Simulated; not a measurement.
# Zr24Ga16, PBE: a self-consistent calculation at fixed positions

Program: an electronic-structure code (development build), plane waves with its own PAW datasets. The cell is a slab in vacuum. It was generated, and needn't be a real material.

## Input

Lengths are in Å, energies in eV and positions fractional. Keys for the starting density, mixing and convergence are left out.

```yaml
crystal:
  lattice:
    - [7.162168, 0.0, 0.0]
    - [0.15827, 7.378887, 0.0]
    - [0.0, 0.0, 30.63440003]
  atoms:
    - { symbol: Zr, position: [0.026626, 0.0104, 0.35219382] }
    - { symbol: Zr, position: [0.964883, 0.069201, 0.46731447] }
    - { symbol: Zr, position: [0.0033, 0.066645, 0.59474893] }
    - { symbol: Zr, position: [0.919069, 0.092673, 0.72253415] }
    - { symbol: Zr, position: [0.452124, 0.50349, 0.34804038] }
    - { symbol: Zr, position: [0.469065, 0.547309, 0.46228564] }
    - { symbol: Zr, position: [0.461764, 0.575396, 0.60098761] }
    - { symbol: Zr, position: [0.433127, 0.592082, 0.71918357] }
    - { symbol: Zr, position: [0.168106, 0.655615, 0.28285801] }
    - { symbol: Zr, position: [0.186629, 0.738629, 0.3977722] }
    - { symbol: Zr, position: [0.136478, 0.729919, 0.5319426] }
    - { symbol: Zr, position: [0.149683, 0.781767, 0.65321831] }
    - { symbol: Zr, position: [0.342, 0.174973, 0.27746586] }
    - { symbol: Zr, position: [0.357307, 0.206158, 0.40917882] }
    - { symbol: Zr, position: [0.274177, 0.217776, 0.52893389] }
    - { symbol: Zr, position: [0.266036, 0.28037, 0.65358681] }
    - { symbol: Zr, position: [0.828488, 0.340927, 0.28089413] }
    - { symbol: Zr, position: [0.810675, 0.343407, 0.39910045] }
    - { symbol: Zr, position: [0.819465, 0.375579, 0.52886803] }
    - { symbol: Zr, position: [0.799151, 0.378287, 0.65603241] }
    - { symbol: Zr, position: [0.684831, 0.852448, 0.28839076] }
    - { symbol: Zr, position: [0.646916, 0.834653, 0.41327381] }
    - { symbol: Zr, position: [0.657054, 0.87957, 0.53218975] }
    - { symbol: Zr, position: [0.618661, 0.925234, 0.65969156] }
    - { symbol: Ga, position: [0.34417, 0.90873, 0.346169] }
    - { symbol: Ga, position: [0.369576, 0.920846, 0.4760091] }
    - { symbol: Ga, position: [0.3601, 0.98495, 0.59197331] }
    - { symbol: Ga, position: [0.335688, 0.004644, 0.71715679] }
    - { symbol: Ga, position: [0.11183, 0.419949, 0.33921255] }
    - { symbol: Ga, position: [0.118081, 0.428291, 0.47733587] }
    - { symbol: Ga, position: [0.033003, 0.48017, 0.59552738] }
    - { symbol: Ga, position: [0.084521, 0.492304, 0.71999901] }
    - { symbol: Ga, position: [0.611269, 0.134868, 0.35435231] }
    - { symbol: Ga, position: [0.560798, 0.201391, 0.4690608] }
    - { symbol: Ga, position: [0.577209, 0.192148, 0.60500342] }
    - { symbol: Ga, position: [0.558707, 0.25535, 0.72007671] }
    - { symbol: Ga, position: [0.857178, 0.662637, 0.34977931] }
    - { symbol: Ga, position: [0.860858, 0.681568, 0.46689491] }
    - { symbol: Ga, position: [0.830913, 0.712427, 0.58816839] }
    - { symbol: Ga, position: [0.803046, 0.747089, 0.71812023] }
kpoints:
  mp_grid: { grid: [3, 3, 1], shift: [0.0, 0.5, 0.0] }
magnetization:
  spin_polarized: false
scf:
  occupations: { method: fermi_dirac }
  lower_state_search: "off"
hamiltonian:
  pseudopotentials: { kind: paw }
  xc: pbe
efield:
  axis: 3
  dipole_correction: true
basis:
  ecutwfc: 420
```

## Result

- Free energy: -160938.4218 eV per cell, -4023.4605 eV per atom (its zero depends on the PAW datasets)
- Energy extrapolated to zero smearing: -160937.6622 eV per cell
- Valence electrons: 496
- k-points at the start of the run: 5
- Spin: not polarised

Electrons near each atom are the smooth valence density's integral over a sphere (radii in Å: Zr 1.40, Ga 1.40). The spheres may overlap, only waves up to 11 Å⁻¹ are summed, and the values aren't ionic charges.

| Atom | Electrons |
|---|---|
| Zr 1 | 10.19 |
| Zr 2 | 9.97 |
| Zr 3 | 10.10 |
| Zr 4 | 9.94 |
| Zr 5 | 10.12 |
| Zr 6 | 10.08 |
| Zr 7 | 9.91 |
| Zr 8 | 10.01 |
| Zr 9 | 9.95 |
| Zr 10 | 10.28 |
| Zr 11 | 9.98 |
| Zr 12 | 9.97 |
| Zr 13 | 9.79 |
| Zr 14 | 10.24 |
| Zr 15 | 10.15 |
| Zr 16 | 10.03 |
| Zr 17 | 9.77 |
| Zr 18 | 10.02 |
| Zr 19 | 9.99 |
| Zr 20 | 10.07 |
| Zr 21 | 9.84 |
| Zr 22 | 10.11 |
| Zr 23 | 10.05 |
| Zr 24 | 10.12 |
| Ga 25 | 12.71 |
| Ga 26 | 12.40 |
| Ga 27 | 12.58 |
| Ga 28 | 12.09 |
| Ga 29 | 12.51 |
| Ga 30 | 12.44 |
| Ga 31 | 12.54 |
| Ga 32 | 12.05 |
| Ga 33 | 12.47 |
| Ga 34 | 12.59 |
| Ga 35 | 12.50 |
| Ga 36 | 12.22 |
| Ga 37 | 12.37 |
| Ga 38 | 12.34 |
| Ga 39 | 12.56 |
| Ga 40 | 12.08 |

Long-wave Fourier components of the smooth valence density, as its integral over the cell times exp(-iG·r), in electrons:

| h k l | d, Å | Re | Im |
|---|---|---|---|
| 0 0 1 | 30.634 | -317 | 16.4 |
| 0 0 2 | 15.317 | 2.13 | 1.36 |
| 0 0 3 | 10.211 | 107 | -22.7 |
| 0 0 4 | 7.659 | -7.09 | 4.38 |
| 0 1 0 | 7.379 | 4.17 | -3.20 |
| 0 1 1 | 7.174 | -0.79 | 2.36 |
| 0 1 -1 | 7.174 | -8.17 | -2.55 |
| 1 0 0 | 7.160 | -5.83 | -7.30 |
| 1 0 1 | 6.973 | -0.69 | 2.64 |
| 1 0 -1 | 6.973 | 6.89 | 6.51 |
| 0 1 2 | 6.648 | -1.24 | 1.71 |
| 0 1 -2 | 6.648 | 8.00 | 5.40 |
| 1 0 2 | 6.487 | 3.83 | -3.51 |
| 1 0 -2 | 6.487 | -0.18 | 4.57 |

This state isn't known to be the ground state.
